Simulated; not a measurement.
# Zr8O15, r2SCAN: a self-consistent calculation at fixed positions

Program: an electronic-structure code (development build), plane waves with its own PAW datasets. The cell is a crystal's, with a point defect. It was generated, and needn't be a real material.

## Input

Lengths are in Å, energies in eV and positions fractional. Keys for the starting density, mixing and convergence are left out.

```yaml
crystal:
  lattice:
    - [0.0, 5.14294917, 5.14294917]
    - [5.14294917, 0.0, 5.14294917]
    - [5.14294917, 5.14294917, 0.0]
  atoms:
    - { symbol: Zr, position: [0.0, 0.0, 0.0], spin: 0.25 }
    - { symbol: Zr, position: [0.0, 0.0, 0.5], spin: 0.25 }
    - { symbol: Zr, position: [0.0, 0.5, 0.0], spin: 0.25 }
    - { symbol: Zr, position: [0.0, 0.5, 0.5] }
    - { symbol: Zr, position: [0.5, 0.0, 0.0], spin: 0.25 }
    - { symbol: Zr, position: [0.5, 0.0, 0.5] }
    - { symbol: Zr, position: [0.5, 0.5, 0.0] }
    - { symbol: Zr, position: [0.5, 0.5, 0.5] }
    - { symbol: O, position: [0.125, 0.125, 0.125] }
    - { symbol: O, position: [0.125, 0.125, 0.625] }
    - { symbol: O, position: [0.125, 0.625, 0.125] }
    - { symbol: O, position: [0.125, 0.625, 0.625] }
    - { symbol: O, position: [0.625, 0.125, 0.125] }
    - { symbol: O, position: [0.625, 0.125, 0.625] }
    - { symbol: O, position: [0.625, 0.625, 0.125] }
    - { symbol: O, position: [0.625, 0.625, 0.625] }
    - { symbol: O, position: [0.375, 0.375, 0.375] }
    - { symbol: O, position: [0.375, 0.375, 0.875] }
    - { symbol: O, position: [0.375, 0.875, 0.375] }
    - { symbol: O, position: [0.375, 0.875, 0.875] }
    - { symbol: O, position: [0.875, 0.375, 0.375] }
    - { symbol: O, position: [0.875, 0.375, 0.875] }
    - { symbol: O, position: [0.875, 0.875, 0.375] }
kpoints:
  mp_grid: { grid: [3, 3, 3], shift: [0.0, 0.0, 0.0] }
magnetization:
  spin_polarized: true
scf:
  occupations: { method: fermi_dirac }
hamiltonian:
  pseudopotentials: { kind: paw }
  xc: r2scan
basis:
  ecutwfc: 500
total_charge: 1
```

## Result

- Free energy: -42145.5482 eV per cell, -1832.4151 eV per atom (its zero depends on the PAW datasets)
- Energy extrapolated to zero smearing: -42145.5472 eV per cell
- Valence electrons: 185
- k-points at the start of the run: 4
- Spin: collinear
- Total spin moment of the cell: about 1.0 μB

Electrons near each atom are the smooth valence density's integral over a sphere (radii in Å: Zr 1.40, O 0.95). The spheres may overlap, only waves up to 11 Å⁻¹ are summed, and the values aren't ionic charges. The spin moments are the program's own, from other spheres that don't overlap.

| Atom | Electrons | Spin moment, μB |
|---|---|---|
| Zr 1 | 9.92 | 0.04 |
| Zr 2 | 9.92 | 0.04 |
| Zr 3 | 9.92 | 0.04 |
| Zr 4 | 9.97 | 0.00 |
| Zr 5 | 9.92 | 0.04 |
| Zr 6 | 9.97 | 0.00 |
| Zr 7 | 9.97 | 0.00 |
| Zr 8 | 9.97 | 0.00 |
| O 9 | 5.77 | 0.06 |
| O 10 | 5.79 | 0.02 |
| O 11 | 5.79 | 0.02 |
| O 12 | 5.79 | 0.02 |
| O 13 | 5.79 | 0.02 |
| O 14 | 5.79 | 0.02 |
| O 15 | 5.79 | 0.02 |
| O 16 | 5.80 | 0.00 |
| O 17 | 5.80 | 0.01 |
| O 18 | 5.80 | 0.00 |
| O 19 | 5.80 | 0.00 |
| O 20 | 5.80 | 0.00 |
| O 21 | 5.80 | 0.00 |
| O 22 | 5.80 | 0.00 |
| O 23 | 5.80 | 0.00 |

Long-wave Fourier components of the smooth valence density, as its integral over the cell times exp(-iG·r), in electrons:

| h k l | d, Å | Re | Im |
|---|---|---|---|
| 0 0 1 | 5.939 | -4.03 | -4.00 |
| 0 1 0 | 5.939 | -4.03 | -4.00 |
| 1 0 0 | 5.939 | -4.03 | -4.00 |
| 1 1 1 | 5.939 | 4.03 | -4.00 |
| 0 1 1 | 5.143 | 0.00 | -5.60 |
| 1 0 1 | 5.143 | 0.00 | -5.60 |
| 1 1 0 | 5.143 | 0.00 | -5.60 |
| 0 1 -1 | 3.637 | -5.04 | 0.00 |
| 1 0 -1 | 3.637 | -5.04 | 0.00 |
| 1 1 2 | 3.637 | 5.04 | 0.00 |
| 1 2 1 | 3.637 | 5.04 | 0.00 |
| 1 -1 0 | 3.637 | -5.04 | 0.00 |
| 2 1 1 | 3.637 | 5.04 | 0.00 |
| 0 1 2 | 3.101 | 3.31 | -3.26 |

This state isn't known to be the ground state.
